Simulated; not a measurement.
# Sb2Na2Ti2O, r2SCAN: a self-consistent calculation at fixed positions

Program: an electronic-structure code (development build), plane waves with its own PAW datasets. The cell is strained, with displaced atoms. It was generated, and needn't be a real material.

## Input

Lengths are in Å, energies in eV and positions fractional. Keys for the starting density, mixing and convergence are left out.

```yaml
crystal:
  lattice:
    - [-0.028772, 4.250021, -0.004377]
    - [4.232419, -0.028772, -0.00049]
    - [2.102799, 2.119351, -8.327732]
  atoms:
    - { symbol: Sb, position: [0.1553, 0.137851, 0.777964] }
    - { symbol: Sb, position: [0.901479, 0.883756, 0.236172] }
    - { symbol: Na, position: [0.342422, 0.288497, 0.359427] }
    - { symbol: Na, position: [0.666317, 0.732561, 0.643593] }
    - { symbol: Ti, position: [0.511745, 0.981252, 0.989409] }
    - { symbol: Ti, position: [0.006595, 0.487632, 0.989855] }
    - { symbol: O, position: [0.518753, 0.499693, 0.993533] }
kpoints:
  mp_grid: { grid: [5, 5, 2], shift: [0.5, 0.0, 0.5] }
magnetization:
  spin_polarized: false
scf:
  occupations: { method: methfessel_paxton, width: 0.1017 }
  lower_state_search: "off"
hamiltonian:
  pseudopotentials: { kind: paw }
  xc: r2scan
basis:
  ecutwfc: 500
```

## Result

- Free energy: -21558.3340 eV per cell, -3079.7620 eV per atom (its zero depends on the PAW datasets)
- Energy extrapolated to zero smearing: -21558.3330 eV per cell
- Valence electrons: 78
- k-points at the start of the run: 25
- Spin: not polarised

Electrons near each atom are the smooth valence density's integral over a sphere (radii in Å: Sb 1.40, Na 1.40, Ti 1.40, O 0.95). The spheres may overlap, only waves up to 11 Å⁻¹ are summed, and the values aren't ionic charges.

| Atom | Electrons |
|---|---|
| Sb 1 | 13.40 |
| Sb 2 | 13.25 |
| Na 3 | 8.24 |
| Na 4 | 8.25 |
| Ti 5 | 10.99 |
| Ti 6 | 10.97 |
| O 7 | 5.72 |

Long-wave Fourier components of the smooth valence density, as its integral over the cell times exp(-iG·r), in electrons:

| h k l | d, Å | Re | Im |
|---|---|---|---|
| 0 0 1 | 8.325 | 20.9 | 1.59 |
| 0 0 2 | 4.163 | -1.91 | 4.74 |
| 1 0 1 | 4.120 | 7.39 | -3.11 |
| 1 0 0 | 4.116 | 2.46 | -1.68 |
| 0 1 1 | 4.102 | 2.86 | -1.10 |
| 0 1 0 | 4.101 | 7.78 | -0.56 |
| 1 0 2 | 3.378 | -0.88 | 2.33 |
| 1 0 -1 | 3.371 | -2.87 | 2.36 |
| 0 1 2 | 3.366 | -0.42 | 0.28 |
| 0 1 -1 | 3.365 | -4.68 | 0.03 |
| 1 -1 0 | 3.019 | 20.3 | 0.23 |
| 1 1 1 | 2.979 | 19.9 | -8.28 |
| 1 -1 1 | 2.840 | -18.6 | 0.25 |
| 1 -1 -1 | 2.837 | -10.9 | 2.01 |

This state isn't known to be the ground state.
